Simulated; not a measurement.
# Tl2Na2Ti2Cl, LDA +U: a self-consistent calculation at fixed positions

Program: an electronic-structure code (development build), plane waves with its own PAW datasets. The cell is a known structure type with other elements put in, at an estimated volume. It was generated, and needn't be a real material.

## Input

Lengths are in Å, energies in eV and positions fractional. Keys for the starting density, mixing and convergence are left out.

```yaml
crystal:
  lattice:
    - [0.0, 4.34477543, 0.0]
    - [4.34477543, 0.0, 0.0]
    - [2.17238821, 2.17238821, -8.66210031]
  atoms:
    - { symbol: Tl, position: [0.12149, 0.12149, 0.75702] }
    - { symbol: Tl, position: [0.87851, 0.87851, 0.24298] }
    - { symbol: Na, position: [0.3188, 0.3188, 0.3624] }
    - { symbol: Na, position: [0.6812, 0.6812, 0.6376] }
    - { symbol: Ti, position: [0.5, 0.0, 0.0] }
    - { symbol: Ti, position: [0.0, 0.5, 0.0] }
    - { symbol: Cl, position: [0.5, 0.5, 0.0] }
kpoints:
  mp_grid: { grid: [4, 4, 2], shift: [0.0, 0.0, 0.5] }
magnetization:
  spin_polarized: true
scf:
  occupations: { method: fermi_dirac }
hamiltonian:
  pseudopotentials: { kind: paw }
  xc: lda
  hubbard:
    projectors: all-electron-ortho-atomic
    sites:
      - { species: Ti, l: d, u_eff: 1.42 }
      - { species: Cl, l: p, u_eff: 0.0 }
    v: [{ species: [Ti, Cl], l: [d, p], v: 0.64, r_cut: 2.607 }]
basis:
  ecutwfc: 420
```

## Result

- Free energy: -31169.8439 eV per cell, -4452.8348 eV per atom (its zero depends on the PAW datasets)
- Energy extrapolated to zero smearing: -31169.7843 eV per cell
- Valence electrons: 75
- k-points at the start of the run: 10
- Spin: collinear, with every site's spin moment under 0.01 μB

Electrons near each atom are the smooth valence density's integral over a sphere (radii in Å: Tl 1.40, Na 1.40, Ti 1.40, Cl 1.28). The spheres may overlap, only waves up to 11 Å⁻¹ are summed, and the values aren't ionic charges.

| Atom | Electrons |
|---|---|
| Tl 1 | 11.39 |
| Tl 2 | 11.39 |
| Na 3 | 8.25 |
| Na 4 | 8.25 |
| Ti 5 | 11.26 |
| Ti 6 | 11.26 |
| Cl 7 | 6.79 |

Long-wave Fourier components of the smooth valence density, as its integral over the cell times exp(-iG·r), in electrons:

| h k l | d, Å | Re | Im |
|---|---|---|---|
| 0 0 1 | 8.662 | 18.7 | 0.00 |
| 0 0 2 | 4.331 | 2.12 | 0.00 |
| 0 1 1 | 4.214 | 2.35 | 0.00 |
| 1 0 1 | 4.214 | 2.35 | 0.00 |
| 0 1 0 | 4.214 | 2.34 | 0.00 |
| 1 0 0 | 4.214 | 2.34 | 0.00 |
| 0 1 -1 | 3.472 | -1.08 | 0.00 |
| 1 0 -1 | 3.472 | -1.08 | 0.00 |
| 0 1 2 | 3.472 | -1.08 | 0.00 |
| 1 0 2 | 3.472 | -1.08 | 0.00 |
| 1 1 1 | 3.072 | 16.2 | 0.00 |
| 1 -1 0 | 3.072 | 16.2 | 0.00 |
| 1 1 0 | 2.896 | -18.8 | 0.00 |
| 1 1 2 | 2.896 | -18.8 | 0.00 |

This state isn't known to be the ground state.
